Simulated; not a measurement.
# Na2Sm2O4, PBE +U: a self-consistent calculation at fixed positions

Program: an electronic-structure code (development build), plane waves with its own PAW datasets. The cell is a known structure type with other elements put in, at an estimated volume. It was generated, and needn't be a real material.

## Input

Lengths are in Å, energies in eV and positions fractional. Keys for the starting density, mixing and convergence are left out.

```yaml
crystal:
  lattice:
    - [0.0, 5.96614, 0.0]
    - [3.444556, 0.0, 0.0]
    - [-1.722278, 0.994353, 5.630153]
  atoms:
    - { symbol: Na, position: [0.25, 0.25, 0.5], spin: 0.0 }
    - { symbol: Na, position: [0.75, 0.75, 0.5], spin: 0.0 }
    - { symbol: Sm, position: [0.0, 0.0, 0.0], spin: 5.0 }
    - { symbol: Sm, position: [0.5, 0.5, 0.0], spin: 5.0 }
    - { symbol: O, position: [0.368, 0.896, 0.792], spin: 0.0 }
    - { symbol: O, position: [0.868, 0.396, 0.792], spin: 0.0 }
    - { symbol: O, position: [0.132, 0.604, 0.208], spin: 0.0 }
    - { symbol: O, position: [0.632, 0.104, 0.208], spin: 0.0 }
kpoints:
  mp_grid: { grid: [3, 6, 3], shift: [0.0, 0.5, 0.0] }
magnetization:
  spin_polarized: true
scf:
  occupations: { method: fermi_dirac }
hamiltonian:
  pseudopotentials: { kind: paw }
  xc: pbe
  hubbard:
    projectors: all-electron-ortho-atomic
    sites:
      - { species: Sm, l: f, u_eff: 6.86 }
      - { species: O, l: p, u_eff: 0.0 }
    v: [{ species: [Sm, O], l: [f, p], v: 0.74, r_cut: 2.769 }]
basis:
  ecutwfc: 420
```

## Result

- Free energy: -21739.9121 eV per cell, -2717.4890 eV per atom (its zero depends on the PAW datasets)
- Energy extrapolated to zero smearing: -21739.9121 eV per cell
- Valence electrons: 74
- k-points at the start of the run: 27 (the crystal's symmetry wasn't imposed)
- Spin: collinear
- Total spin moment of the cell: about 10.0 μB

Electrons near each atom are the smooth valence density's integral over a sphere (radii in Å: Na 1.40, Sm 1.40, O 0.95). The spheres may overlap, only waves up to 11 Å⁻¹ are summed, and the values aren't ionic charges. The spin moments are the program's own, from other spheres that don't overlap.

| Atom | Electrons | Spin moment, μB |
|---|---|---|
| Na 1 | 8.31 | 0.00 |
| Na 2 | 8.31 | 0.00 |
| Sm 3 | 13.88 | 4.87 |
| Sm 4 | 13.88 | 4.87 |
| O 5 | 5.69 | -0.04 |
| O 6 | 5.69 | -0.04 |
| O 7 | 5.69 | -0.04 |
| O 8 | 5.69 | -0.04 |

Long-wave Fourier components of the smooth valence density, as its integral over the cell times exp(-iG·r), in electrons:

| h k l | d, Å | Re | Im |
|---|---|---|---|
| 0 0 1 | 5.630 | 15.8 | 0.00 |
| 1 1 0 | 2.938 | 2.09 | 0.00 |
| 1 -1 1 | 2.938 | 2.10 | 0.00 |
| 2 0 0 | 2.938 | 2.10 | 0.00 |
| 0 0 2 | 2.815 | 14.1 | 0.00 |
| 1 1 -1 | 2.813 | 11.9 | 0.00 |
| 1 -1 0 | 2.813 | 11.9 | 0.00 |
| 2 0 1 | 2.813 | 11.9 | 0.00 |
| 1 1 1 | 2.436 | 40.4 | 0.00 |
| 1 -1 2 | 2.436 | 40.4 | 0.00 |
| 2 0 -1 | 2.436 | 40.4 | 0.00 |
| 1 1 -2 | 2.236 | -5.31 | 0.00 |
| 1 -1 -1 | 2.236 | -5.31 | 0.00 |
| 2 0 2 | 2.236 | -5.31 | 0.00 |

This state isn't known to be the ground state. An open f shell has many self-consistent states, and a run often ends in a higher one.
